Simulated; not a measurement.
# Si4Re4La2, PBE: a self-consistent calculation at fixed positions

Program: an electronic-structure code (development build), plane waves with its own PAW datasets. The cell matches entry 1530561 of the Crystallography Open Database, at 1.023 times its volume per atom.

## Input

Lengths are in Å, energies in eV and positions fractional. Keys for the starting density, mixing and convergence are left out.

```yaml
crystal:
  lattice:
    - [0.0, 4.147568, 0.0]
    - [4.238258, 0.0, 0.0]
    - [2.119129, 2.073784, -10.525109]
  atoms:
    - { symbol: Si, position: [0.606, 0.356, 0.288] }
    - { symbol: Si, position: [0.394, 0.644, 0.712] }
    - { symbol: Re, position: [0.9629, 0.7129, 0.5742] }
    - { symbol: Re, position: [0.0371, 0.2871, 0.4258] }
    - { symbol: Re, position: [0.4619, 0.2119, 0.5762] }
    - { symbol: Re, position: [0.5381, 0.7881, 0.4238] }
    - { symbol: La, position: [0.165, 0.915, 0.17] }
    - { symbol: La, position: [0.835, 0.085, 0.83] }
    - { symbol: Si, position: [0.716, 0.466, 0.068] }
    - { symbol: Si, position: [0.284, 0.534, 0.932] }
kpoints:
  mp_grid: { grid: [5, 4, 2], shift: [0.0, 0.0, 0.5] }
magnetization:
  spin_polarized: false
scf:
  occupations: { method: fermi_dirac }
  lower_state_search: "off"
hamiltonian:
  pseudopotentials: { kind: paw }
  xc: pbe
basis:
  ecutwfc: 420
```

## Result

- Free energy: -58520.9021 eV per cell, -5852.0902 eV per atom (its zero depends on the PAW datasets)
- Energy extrapolated to zero smearing: -58520.8361 eV per cell
- Valence electrons: 98
- k-points at the start of the run: 20
- Spin: not polarised

Electrons near each atom are the smooth valence density's integral over a sphere (radii in Å: Si 1.40, Re 1.40, La 1.40). The spheres may overlap, only waves up to 11 Å⁻¹ are summed, and the values aren't ionic charges.

| Atom | Electrons |
|---|---|
| Si 1 | 3.85 |
| Si 2 | 3.85 |
| Re 3 | 13.89 |
| Re 4 | 13.89 |
| Re 5 | 13.89 |
| Re 6 | 13.89 |
| La 7 | 8.27 |
| La 8 | 8.27 |
| Si 9 | 3.48 |
| Si 10 | 3.48 |

Long-wave Fourier components of the smooth valence density, as its integral over the cell times exp(-iG·r), in electrons:

| h k l | d, Å | Re | Im |
|---|---|---|---|
| 0 0 1 | 10.525 | -36.2 | 0.00 |
| 0 0 2 | 5.263 | 19.0 | 0.00 |
| 0 1 0 | 4.155 | 4.32 | 0.00 |
| 0 1 1 | 4.155 | 4.33 | 0.00 |
| 1 0 0 | 4.069 | 2.19 | 0.00 |
| 1 0 1 | 4.069 | -2.19 | 0.00 |
| 0 1 2 | 3.628 | -0.23 | 0.00 |
| 0 1 -1 | 3.628 | -0.23 | 0.00 |
| 1 0 2 | 3.571 | -6.77 | 0.00 |
| 1 0 -1 | 3.571 | 6.77 | 0.00 |
| 0 0 3 | 3.508 | -13.0 | 0.00 |
| 0 1 3 | 2.987 | -7.42 | 0.00 |
| 0 1 -2 | 2.987 | -7.42 | 0.00 |
| 1 0 3 | 2.955 | -4.17 | 0.00 |

This state isn't known to be the ground state.
